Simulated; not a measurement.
# Sc6Si6Pd4, r2SCAN: a self-consistent calculation at fixed positions

Program: an electronic-structure code (development build), plane waves with its own PAW datasets. The cell is a known structure type with other elements put in, at an estimated volume. It was generated, and needn't be a real material.

## Input

Lengths are in Å, energies in eV and positions fractional. Keys for the starting density, mixing and convergence are left out.

```yaml
crystal:
  lattice:
    - [4.06305, 0.0, 0.0]
    - [2.031525, -4.943588, 0.0]
    - [0.0, 0.0, -13.38055]
  atoms:
    - { symbol: Sc, position: [0.3625, 0.275, 0.75] }
    - { symbol: Sc, position: [0.6375, 0.725, 0.25] }
    - { symbol: Si, position: [0.3845, 0.231, 0.9611] }
    - { symbol: Si, position: [0.6155, 0.769, 0.4611] }
    - { symbol: Si, position: [0.6155, 0.769, 0.0389] }
    - { symbol: Si, position: [0.3845, 0.231, 0.5389] }
    - { symbol: Sc, position: [0.0834, 0.8332, 0.8883] }
    - { symbol: Sc, position: [0.9166, 0.1668, 0.3883] }
    - { symbol: Sc, position: [0.9166, 0.1668, 0.1117] }
    - { symbol: Sc, position: [0.0834, 0.8332, 0.6117] }
    - { symbol: Pd, position: [0.2077, 0.5846, 0.40417] }
    - { symbol: Pd, position: [0.7923, 0.4154, 0.90417] }
    - { symbol: Pd, position: [0.7923, 0.4154, 0.59583] }
    - { symbol: Pd, position: [0.2077, 0.5846, 0.09583] }
    - { symbol: Si, position: [0.6598, 0.6804, 0.75] }
    - { symbol: Si, position: [0.3402, 0.3196, 0.25] }
kpoints:
  mp_grid: { grid: [5, 4, 2], shift: [0.0, 0.0, 0.5] }
magnetization:
  spin_polarized: false
scf:
  occupations: { method: cold, width: 0.0954 }
  lower_state_search: "off"
hamiltonian:
  pseudopotentials: { kind: paw }
  xc: r2scan
basis:
  ecutwfc: 500
```

## Result

- Free energy: -44636.2539 eV per cell, -2789.7659 eV per atom (its zero depends on the PAW datasets)
- Energy extrapolated to zero smearing: -44636.2555 eV per cell
- Valence electrons: 162
- k-points at the start of the run: 11
- Spin: not polarised

Electrons near each atom are the smooth valence density's integral over a sphere (radii in Å: Sc 1.40, Si 1.40, Pd 1.40). The spheres may overlap, only waves up to 11 Å⁻¹ are summed, and the values aren't ionic charges.

| Atom | Electrons |
|---|---|
| Sc 1 | 9.50 |
| Sc 2 | 9.50 |
| Si 3 | 3.76 |
| Si 4 | 3.76 |
| Si 5 | 3.76 |
| Si 6 | 3.76 |
| Sc 7 | 9.54 |
| Sc 8 | 9.54 |
| Sc 9 | 9.54 |
| Sc 10 | 9.54 |
| Pd 11 | 17.76 |
| Pd 12 | 17.76 |
| Pd 13 | 17.76 |
| Pd 14 | 17.76 |
| Si 15 | 3.59 |
| Si 16 | 3.59 |

Long-wave Fourier components of the smooth valence density, as its integral over the cell times exp(-iG·r), in electrons:

| h k l | d, Å | Re | Im |
|---|---|---|---|
| 0 0 2 | 6.690 | 15.4 | 0.00 |
| 0 1 0 | 4.944 | -38.8 | 0.00 |
| 0 1 1 | 4.637 | 12.7 | 0.00 |
| 0 1 -1 | 4.637 | -12.7 | 0.00 |
| 0 1 2 | 3.976 | -9.59 | 0.00 |
| 0 1 -2 | 3.976 | -9.59 | 0.00 |
| 1 0 0 | 3.758 | 22.9 | 0.00 |
| 1 1 0 | 3.758 | 22.9 | 0.00 |
| 1 0 1 | 3.618 | -10.3 | 0.00 |
| 1 0 -1 | 3.618 | 10.3 | 0.00 |
| 1 1 1 | 3.618 | 10.3 | 0.00 |
| 1 1 -1 | 3.618 | -10.3 | 0.00 |
| 0 0 4 | 3.345 | -43.8 | 0.00 |
| 0 1 3 | 3.312 | -2.56 | 0.00 |

This state isn't known to be the ground state.
